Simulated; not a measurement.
# Lu2Sr2Cu2S6, PBE: a self-consistent calculation at fixed positions

Program: an electronic-structure code (development build), plane waves with its own PAW datasets. The cell is strained, with displaced atoms. It was generated, and needn't be a real material.

## Input

Lengths are in Å, energies in eV and positions fractional. Keys for the starting density, mixing and convergence are left out.

```yaml
crystal:
  lattice:
    - [3.965268, 0.011434, -0.149012]
    - [1.963704, -6.189848, -0.052954]
    - [0.381788, 0.033353, -10.133234]
  atoms:
    - { symbol: Lu, position: [0.019348, 0.992353, 0.006661] }
    - { symbol: Lu, position: [0.965182, 0.018392, 0.496077] }
    - { symbol: Sr, position: [0.749376, 0.501425, 0.758559] }
    - { symbol: Sr, position: [0.245684, 0.494399, 0.262896] }
    - { symbol: Cu, position: [0.496141, 0.077103, 0.747032] }
    - { symbol: Cu, position: [0.547496, 0.93871, 0.251166] }
    - { symbol: S, position: [0.344926, 0.266648, 0.938935] }
    - { symbol: S, position: [0.649581, 0.738309, 0.442797] }
    - { symbol: S, position: [0.632373, 0.749732, 0.071667] }
    - { symbol: S, position: [0.370392, 0.24609, 0.555718] }
    - { symbol: S, position: [0.083692, 0.838372, 0.739629] }
    - { symbol: S, position: [0.886304, 0.147371, 0.244567] }
kpoints:
  mp_grid: { grid: [5, 3, 2], shift: [0.5, 0.5, 0.5] }
magnetization:
  spin_polarized: false
scf:
  occupations: { method: fermi_dirac }
  lower_state_search: "off"
hamiltonian:
  pseudopotentials: { kind: paw }
  xc: pbe
basis:
  ecutwfc: 420
```

## Result

- Free energy: -55234.7850 eV per cell, -4602.8988 eV per atom (its zero depends on the PAW datasets)
- Energy extrapolated to zero smearing: -55234.7850 eV per cell
- Valence electrons: 144
- k-points at the start of the run: 15
- Spin: not polarised

Electrons near each atom are the smooth valence density's integral over a sphere (radii in Å: Lu 1.40, Sr 1.40, Cu 1.40, S 1.32). The spheres may overlap, only waves up to 11 Å⁻¹ are summed, and the values aren't ionic charges.

| Atom | Electrons |
|---|---|
| Lu 1 | 22.98 |
| Lu 2 | 23.06 |
| Sr 3 | 8.03 |
| Sr 4 | 8.02 |
| Cu 5 | 18.80 |
| Cu 6 | 19.01 |
| S 7 | 5.46 |
| S 8 | 5.45 |
| S 9 | 5.57 |
| S 10 | 5.59 |
| S 11 | 5.45 |
| S 12 | 5.61 |

Long-wave Fourier components of the smooth valence density, as its integral over the cell times exp(-iG·r), in electrons:

| h k l | d, Å | Re | Im |
|---|---|---|---|
| 0 0 1 | 10.112 | -1.20 | -1.96 |
| 0 1 0 | 6.195 | 65.6 | -3.00 |
| 0 1 -1 | 5.298 | -13.9 | 5.66 |
| 0 1 1 | 5.268 | 13.1 | 0.59 |
| 0 0 2 | 5.056 | -1.76 | -0.43 |
| 0 1 -2 | 3.929 | 16.3 | 3.28 |
| 0 1 2 | 3.905 | 17.7 | -3.87 |
| 1 0 0 | 3.775 | 3.63 | 6.71 |
| 1 1 0 | 3.763 | 3.59 | 7.21 |
| 1 0 1 | 3.625 | 2.86 | -7.63 |
| 1 1 1 | 3.610 | -2.61 | -4.03 |
| 1 0 -1 | 3.454 | -1.16 | -4.47 |
| 1 1 -1 | 3.449 | 3.55 | -4.84 |
| 0 0 3 | 3.370 | 0.67 | -3.95 |

This state isn't known to be the ground state.
